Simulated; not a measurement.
# BeSe, PBE with spin-orbit coupling: a self-consistent calculation at fixed positions

Program: an electronic-structure code (development build), plane waves with its own PAW datasets. The cell is a known structure type with other elements put in, at an estimated volume. It was generated, and needn't be a real material.

## Input

Lengths are in Å, energies in eV and positions fractional. Keys for the starting density, mixing and convergence are left out.

```yaml
crystal:
  lattice:
    - [0.0, 2.597005, 2.597005]
    - [2.597005, 0.0, 2.597005]
    - [2.597005, 2.597005, 0.0]
  atoms:
    - { symbol: Be, position: [0.0, 0.0, 0.0] }
    - { symbol: Se, position: [0.25, 0.25, 0.25] }
kpoints:
  mp_grid: { grid: [6, 6, 6], shift: [0.0, 0.0, 0.0] }
magnetization:
  noncollinear: true
  spin_orbit: true
scf:
  occupations: { method: fermi_dirac }
hamiltonian:
  pseudopotentials: { kind: paw_fr }
  xc: pbe
basis:
  ecutwfc: 420
```

## Result

- Free energy: -5563.5952 eV per cell, -2781.7976 eV per atom (its zero depends on the PAW datasets)
- Energy extrapolated to zero smearing: -5563.5952 eV per cell
- Valence electrons: 18
- k-points at the start of the run: 16
- Spin: spinor wavefunctions, with every site's spin moment under 0.01 μB

Electrons near each atom are the smooth valence density's integral over a sphere (radii in Å: Be 1.31, Se 1.40). The spheres may overlap, only waves up to 11 Å⁻¹ are summed, and the values aren't ionic charges.

| Atom | Electrons |
|---|---|
| Be 1 | 2.07 |
| Se 2 | 15.20 |

Long-wave Fourier components of the smooth valence density, as its integral over the cell times exp(-iG·r), in electrons:

| h k l | d, Å | Re | Im |
|---|---|---|---|
| 0 0 1 | 2.999 | 0.55 | -10.9 |
| 0 1 0 | 2.999 | 0.55 | -10.9 |
| 1 0 0 | 2.999 | 0.55 | -10.9 |
| 1 1 1 | 2.999 | 0.55 | 10.9 |
| 0 1 1 | 2.597 | -9.51 | 0.00 |
| 1 0 1 | 2.597 | -9.51 | 0.00 |
| 1 1 0 | 2.597 | -9.51 | 0.00 |
| 0 1 -1 | 1.836 | 7.09 | 0.00 |
| 1 0 -1 | 1.836 | 7.09 | 0.00 |
| 1 1 2 | 1.836 | 7.09 | 0.00 |
| 1 -1 0 | 1.836 | 7.09 | 0.00 |
| 1 2 1 | 1.836 | 7.09 | 0.00 |
| 2 1 1 | 1.836 | 7.09 | 0.00 |
| 0 1 2 | 1.566 | -0.11 | 5.87 |

This state isn't known to be the ground state.
